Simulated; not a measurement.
# Pd2Ga4Tm2, r2SCAN: a self-consistent calculation at fixed positions

Program: an electronic-structure code (development build), plane waves with its own PAW datasets. The cell is strained, with displaced atoms. It was generated, and needn't be a real material.

## Input

Lengths are in Å, energies in eV and positions fractional. Keys for the starting density, mixing and convergence are left out.

```yaml
crystal:
  lattice:
    - [4.182295, 0.012665, 0.065485]
    - [2.076634, -4.879638, -0.212881]
    - [-0.098875, -0.323626, -6.685073]
  atoms:
    - { symbol: Pd, position: [0.812044, 0.402201, 0.747576], spin: 1.0 }
    - { symbol: Pd, position: [0.20704, 0.603015, 0.248926], spin: 1.0 }
    - { symbol: Ga, position: [0.370806, 0.256971, 0.935925] }
    - { symbol: Ga, position: [0.621011, 0.741997, 0.437211] }
    - { symbol: Ga, position: [0.626713, 0.736944, 0.054636] }
    - { symbol: Ga, position: [0.359066, 0.264506, 0.56175] }
    - { symbol: Tm, position: [0.090742, 0.826626, 0.748354], spin: 2.0 }
    - { symbol: Tm, position: [0.911202, 0.175727, 0.24844], spin: 2.0 }
kpoints:
  mp_grid: { grid: [5, 4, 3], shift: [0.5, 0.0, 0.5] }
magnetization:
  spin_polarized: true
scf:
  occupations: { method: gaussian, width: 0.037 }
hamiltonian:
  pseudopotentials: { kind: paw }
  xc: r2scan
basis:
  ecutwfc: 500
```

## Result

- Free energy: -54983.9769 eV per cell, -6872.9971 eV per atom (its zero depends on the PAW datasets)
- Energy extrapolated to zero smearing: -54983.9726 eV per cell
- Valence electrons: 134
- k-points at the start of the run: 31
- Spin: collinear
- Total spin moment of the cell: about 3.5 μB

Electrons near each atom are the smooth valence density's integral over a sphere (radii in Å: Pd 1.40, Ga 1.40, Tm 1.40). The spheres may overlap, only waves up to 11 Å⁻¹ are summed, and the values aren't ionic charges. The spin moments are the program's own, from other spheres that don't overlap.

| Atom | Electrons | Spin moment, μB |
|---|---|---|
| Pd 1 | 17.67 | 0.00 |
| Pd 2 | 17.65 | 0.01 |
| Ga 3 | 12.40 | 0.00 |
| Ga 4 | 12.34 | 0.00 |
| Ga 5 | 12.36 | 0.00 |
| Ga 6 | 12.35 | 0.00 |
| Tm 7 | 20.87 | 1.68 |
| Tm 8 | 20.86 | 1.68 |

Long-wave Fourier components of the smooth valence density, as its integral over the cell times exp(-iG·r), in electrons:

| h k l | d, Å | Re | Im |
|---|---|---|---|
| 0 0 1 | 6.658 | 0.03 | 0.59 |
| 0 1 0 | 4.868 | -9.75 | 0.28 |
| 0 1 1 | 4.128 | 0.13 | -0.02 |
| 1 0 0 | 3.847 | 10.7 | -1.71 |
| 1 1 0 | 3.836 | 10.8 | -2.00 |
| 0 1 -1 | 3.758 | 0.42 | 0.13 |
| 1 0 -1 | 3.431 | -4.67 | -0.64 |
| 1 1 1 | 3.340 | -3.25 | -2.20 |
| 0 0 2 | 3.329 | -30.6 | -0.29 |
| 1 1 -1 | 3.308 | 3.36 | 2.41 |
| 1 0 1 | 3.239 | 3.92 | 2.09 |
| 0 1 2 | 2.883 | 1.97 | 0.99 |
| 0 1 -2 | 2.630 | 2.54 | -0.10 |
| 1 0 -2 | 2.604 | -47.2 | 2.09 |

This state isn't known to be the ground state. An open f shell has many self-consistent states, and a run often ends in a higher one.
